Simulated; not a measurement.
# Hg2Rb4Se4, r2SCAN: a self-consistent calculation at fixed positions

Program: an electronic-structure code (development build), plane waves with its own PAW datasets. The cell is a known structure type with other elements put in, at an estimated volume. It was generated, and needn't be a real material.

## Input

Lengths are in Å, energies in eV and positions fractional. Keys for the starting density, mixing and convergence are left out.

```yaml
crystal:
  lattice:
    - [7.990279, 0.0, 0.0]
    - [0.0, 10.084568, 0.0]
    - [0.0, 0.0, 4.599177]
  atoms:
    - { symbol: Hg, position: [0.5, 0.5, 0.0] }
    - { symbol: Hg, position: [0.0, 0.0, 0.0] }
    - { symbol: Rb, position: [0.39222, 0.83311, 0.5] }
    - { symbol: Rb, position: [0.60778, 0.16689, 0.5] }
    - { symbol: Rb, position: [0.89222, 0.66689, 0.5] }
    - { symbol: Rb, position: [0.10778, 0.33311, 0.5] }
    - { symbol: Se, position: [0.23025, 0.59445, 0.0] }
    - { symbol: Se, position: [0.76975, 0.40555, 0.0] }
    - { symbol: Se, position: [0.73025, 0.90555, 0.0] }
    - { symbol: Se, position: [0.26975, 0.09445, 0.0] }
kpoints:
  mp_grid: { grid: [3, 2, 4], shift: [0.0, 0.5, 0.0] }
magnetization:
  spin_polarized: false
scf:
  occupations: { method: fermi_dirac }
  lower_state_search: "off"
hamiltonian:
  pseudopotentials: { kind: paw }
  xc: r2scan
basis:
  ecutwfc: 500
```

## Result

- Free energy: -62690.1127 eV per cell, -6269.0113 eV per atom (its zero depends on the PAW datasets)
- Energy extrapolated to zero smearing: -62690.1127 eV per cell
- Valence electrons: 140
- k-points at the start of the run: 6
- Spin: not polarised

Electrons near each atom are the smooth valence density's integral over a sphere (radii in Å: Hg 1.40, Rb 1.40, Se 1.40). The spheres may overlap, only waves up to 11 Å⁻¹ are summed, and the values aren't ionic charges.

| Atom | Electrons |
|---|---|
| Hg 1 | 18.75 |
| Hg 2 | 18.75 |
| Rb 3 | 7.45 |
| Rb 4 | 7.45 |
| Rb 5 | 7.45 |
| Rb 6 | 7.45 |
| Se 7 | 15.10 |
| Se 8 | 15.10 |
| Se 9 | 15.10 |
| Se 10 | 15.10 |

Long-wave Fourier components of the smooth valence density, as its integral over the cell times exp(-iG·r), in electrons:

| h k l | d, Å | Re | Im |
|---|---|---|---|
| 1 1 0 | 6.263 | 18.1 | 0.00 |
| 1 -1 0 | 6.263 | 18.1 | 0.00 |
| 0 2 0 | 5.042 | 41.1 | 0.00 |
| 0 0 1 | 4.599 | 61.7 | 0.00 |
| 1 2 0 | 4.264 | -35.9 | 0.00 |
| 1 -2 0 | 4.264 | 35.9 | 0.00 |
| 2 0 0 | 3.995 | -15.3 | 0.00 |
| 2 1 0 | 3.714 | -11.2 | 0.00 |
| 2 -1 0 | 3.714 | 11.2 | 0.00 |
| 1 1 1 | 3.707 | 32.0 | 0.00 |
| 1 1 -1 | 3.707 | 32.0 | 0.00 |
| 1 -1 1 | 3.707 | 32.0 | 0.00 |
| 1 -1 -1 | 3.707 | 32.0 | 0.00 |
| 0 2 1 | 3.398 | 54.6 | 0.00 |

This state isn't known to be the ground state.
